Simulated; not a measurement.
# Ge2CeAg2, r2SCAN +U with spin-orbit coupling: a self-consistent calculation at fixed positions

Program: an electronic-structure code (development build), plane waves with its own PAW datasets. The cell is a known structure type with other elements put in, at an estimated volume. It was generated, and needn't be a real material.

## Input

Lengths are in Å, energies in eV and positions fractional. Keys for the starting density, mixing and convergence are left out.

```yaml
crystal:
  lattice:
    - [0.0, 4.320628, 0.0]
    - [4.320628, 0.0, 0.0]
    - [2.160314, 2.160314, -5.41223]
  atoms:
    - { symbol: Ge, position: [0.378, 0.378, 0.244] }
    - { symbol: Ge, position: [0.622, 0.622, 0.756] }
    - { symbol: Ce, position: [0.0, 0.0, 0.0] }
    - { symbol: Ag, position: [0.75, 0.25, 0.5] }
    - { symbol: Ag, position: [0.25, 0.75, 0.5] }
kpoints:
  mp_grid: { grid: [5, 5, 4], shift: [0.0, 0.0, 0.0] }
magnetization:
  noncollinear: true
  spin_orbit: true
scf:
  occupations: { method: fermi_dirac, width: 0.0777 }
hamiltonian:
  pseudopotentials: { kind: paw_fr }
  xc: r2scan
  hubbard:
    projectors: all-electron-ortho-atomic
    sites: [{ species: Ce, l: f, u_eff: 3.09 }]
basis:
  ecutwfc: 500
```

## Result

- Free energy: -30368.6077 eV per cell, -6073.7215 eV per atom (its zero depends on the PAW datasets)
- Energy extrapolated to zero smearing: -30368.5619 eV per cell
- Valence electrons: 78
- k-points at the start of the run: 33
- Spin: spinor wavefunctions, with every site's spin moment under 0.01 μB

Electrons near each atom are the smooth valence density's integral over a sphere (radii in Å: Ge 1.40, Ce 1.40, Ag 1.40). The spheres may overlap, only waves up to 11 Å⁻¹ are summed, and the values aren't ionic charges.

| Atom | Electrons |
|---|---|
| Ge 1 | 13.15 |
| Ge 2 | 13.15 |
| Ce 3 | 9.20 |
| Ag 4 | 18.35 |
| Ag 5 | 18.35 |

Eigenvalues of the Hubbard occupation matrices (spin and orbital together):

- Ce 3 4f: 0.01 0.01 0.01 0.01 0.01 0.01 0.01 0.01 0.01 0.01 0.01 0.01 0.47 0.47

Long-wave Fourier components of the smooth valence density, as its integral over the cell times exp(-iG·r), in electrons:

| h k l | d, Å | Re | Im |
|---|---|---|---|
| 0 0 1 | 5.412 | -23.6 | 0.00 |
| 0 1 0 | 4.013 | -9.44 | 0.00 |
| 0 1 1 | 4.013 | -9.44 | 0.00 |
| 1 0 0 | 4.013 | -9.44 | 0.00 |
| 1 0 1 | 4.013 | -9.44 | 0.00 |
| 1 1 1 | 3.055 | -1.49 | 0.00 |
| 1 -1 0 | 3.055 | -1.49 | 0.00 |
| 0 1 2 | 2.769 | 16.2 | 0.00 |
| 0 1 -1 | 2.769 | 16.2 | 0.00 |
| 1 0 2 | 2.769 | 16.2 | 0.00 |
| 1 0 -1 | 2.769 | 16.2 | 0.00 |
| 0 0 2 | 2.706 | 8.69 | 0.00 |
| 1 1 0 | 2.660 | 27.2 | 0.00 |
| 1 1 2 | 2.660 | 27.2 | 0.00 |

A later search on this cell and these settings reached a state 234 meV per atom lower, so the state above isn't the ground state. An open f shell has many self-consistent states, and a run often ends in a higher one.
